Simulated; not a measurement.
# Cd2Se2, HSE06 with spin-orbit coupling: a self-consistent calculation at fixed positions

Program: an electronic-structure code (development build), plane waves with its own PAW datasets. The cell is a known structure type with other elements put in, at an estimated volume. It was generated, and needn't be a real material.

## Input

Lengths are in Å, energies in eV and positions fractional. Keys for the starting density, mixing and convergence are left out.

```yaml
crystal:
  lattice:
    - [0.0, 4.431187, 0.0]
    - [4.431187, 0.0, 0.0]
    - [2.215594, 2.215594, -5.393891]
  atoms:
    - { symbol: Cd, position: [0.119, 0.119, 0.762] }
    - { symbol: Cd, position: [0.881, 0.881, 0.238] }
    - { symbol: Se, position: [0.3356, 0.3356, 0.3288] }
    - { symbol: Se, position: [0.6644, 0.6644, 0.6712] }
kpoints:
  mp_grid: { grid: [3, 3, 2], shift: [0, 0, 0] }
magnetization:
  noncollinear: true
  spin_orbit: true
scf:
  occupations: { method: gaussian, width: 0.0231 }
hamiltonian:
  pseudopotentials: { kind: paw_fr }
  xc: hse06
basis:
  ecutwfc: 420
```

## Result

The hybrid ran on the mesh above. Its free energy and density were then corrected to a 5×5×4 mesh, by adding the change that a PBE run showed between the two meshes.

- Free energy: -27452.9541 eV per cell, -6863.2385 eV per atom (its zero depends on the PAW datasets)
- Valence electrons: 72
- k-points at the start of the run: 8
- Spin: spinor wavefunctions, with every site's spin moment under 0.01 μB

Electrons near each atom are the smooth valence density's integral over a sphere (radii in Å: Cd 1.40, Se 1.40). The spheres may overlap, only waves up to 11 Å⁻¹ are summed, and the values aren't ionic charges.

| Atom | Electrons |
|---|---|
| Cd 1 | 18.83 |
| Cd 2 | 18.83 |
| Se 3 | 14.97 |
| Se 4 | 14.97 |

Long-wave Fourier components of the smooth valence density, as its integral over the cell times exp(-iG·r), in electrons:

| h k l | d, Å | Re | Im |
|---|---|---|---|
| 0 0 1 | 5.394 | -10.7 | 0.00 |
| 0 1 1 | 4.099 | 10.1 | 0.00 |
| 0 1 0 | 4.099 | 10.1 | 0.00 |
| 1 0 0 | 4.099 | 10.1 | 0.00 |
| 1 0 1 | 4.099 | 10.1 | 0.00 |
| 1 1 1 | 3.133 | 50.0 | 0.00 |
| 1 -1 0 | 3.133 | 50.0 | 0.00 |
| 0 1 2 | 2.792 | 4.77 | 0.00 |
| 0 1 -1 | 2.792 | 4.77 | 0.00 |
| 1 0 2 | 2.792 | 4.77 | 0.00 |
| 1 0 -1 | 2.792 | 4.77 | 0.00 |
| 1 -1 -1 | 2.709 | -7.74 | 0.00 |
| 1 1 0 | 2.709 | -7.74 | 0.00 |
| 1 1 2 | 2.709 | -7.74 | 0.00 |

This state isn't known to be the ground state.
